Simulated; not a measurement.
# Ni3Se2Pb2, PBE: a self-consistent calculation at fixed positions

Program: an electronic-structure code (development build), plane waves with its own PAW datasets. The cell is strained, with displaced atoms. It was generated, and needn't be a real material.

## Input

Lengths are in Å, energies in eV and positions fractional. Keys for the starting density, mixing and convergence are left out.

```yaml
crystal:
  lattice:
    - [3.021942, 5.129796, -0.191545]
    - [-2.730661, 4.961624, -0.103456]
    - [-0.171779, -3.508208, 4.873089]
  atoms:
    - { symbol: Ni, position: [0.978502, 0.006394, 0.497115] }
    - { symbol: Ni, position: [0.500006, 0.992362, 0.493932] }
    - { symbol: Ni, position: [0.001342, 0.477639, 0.494588] }
    - { symbol: Se, position: [0.284371, 0.275679, 0.841093] }
    - { symbol: Se, position: [0.722824, 0.74131, 0.184512] }
    - { symbol: Pb, position: [0.485815, 0.492479, 0.502797] }
    - { symbol: Pb, position: [0.008789, 0.988903, 0.995742] }
kpoints:
  mp_grid: { grid: [4, 4, 4], shift: [0.5, 0.0, 0.5] }
magnetization:
  spin_polarized: false
scf:
  occupations: { method: fermi_dirac }
  lower_state_search: "off"
hamiltonian:
  pseudopotentials: { kind: paw }
  xc: pbe
basis:
  ecutwfc: 420
```

## Result

- Free energy: -52271.5603 eV per cell, -7467.3658 eV per atom (its zero depends on the PAW datasets)
- Energy extrapolated to zero smearing: -52271.5026 eV per cell
- Valence electrons: 114
- k-points at the start of the run: 32
- Spin: not polarised

Electrons near each atom are the smooth valence density's integral over a sphere (radii in Å: Ni 1.38, Se 1.40, Pb 1.40). The spheres may overlap, only waves up to 11 Å⁻¹ are summed, and the values aren't ionic charges.

| Atom | Electrons |
|---|---|
| Ni 1 | 17.89 |
| Ni 2 | 17.63 |
| Ni 3 | 17.69 |
| Se 4 | 15.14 |
| Se 5 | 15.34 |
| Pb 6 | 11.95 |
| Pb 7 | 11.90 |

Long-wave Fourier components of the smooth valence density, as its integral over the cell times exp(-iG·r), in electrons:

| h k l | d, Å | Re | Im |
|---|---|---|---|
| 1 1 -1 | 4.836 | 11.0 | -1.28 |
| 0 0 1 | 4.767 | -35.2 | -2.00 |
| 1 0 0 | 4.735 | 10.6 | 0.62 |
| 0 1 0 | 4.605 | 13.1 | -1.72 |
| 1 0 -1 | 4.272 | -20.5 | -2.94 |
| 0 1 -1 | 4.033 | -19.8 | 2.76 |
| 1 1 0 | 4.008 | -20.3 | 1.98 |
| 1 1 -2 | 2.998 | 18.0 | 2.76 |
| 2 1 -1 | 2.971 | 22.7 | -0.92 |
| 0 1 1 | 2.877 | 18.0 | 0.01 |
| 1 -1 0 | 2.872 | 21.8 | 5.03 |
| 1 0 1 | 2.858 | 17.2 | -3.24 |
| 1 2 -1 | 2.828 | 21.7 | -2.11 |
| 2 1 -2 | 2.600 | 21.9 | -0.29 |

This state isn't known to be the ground state.
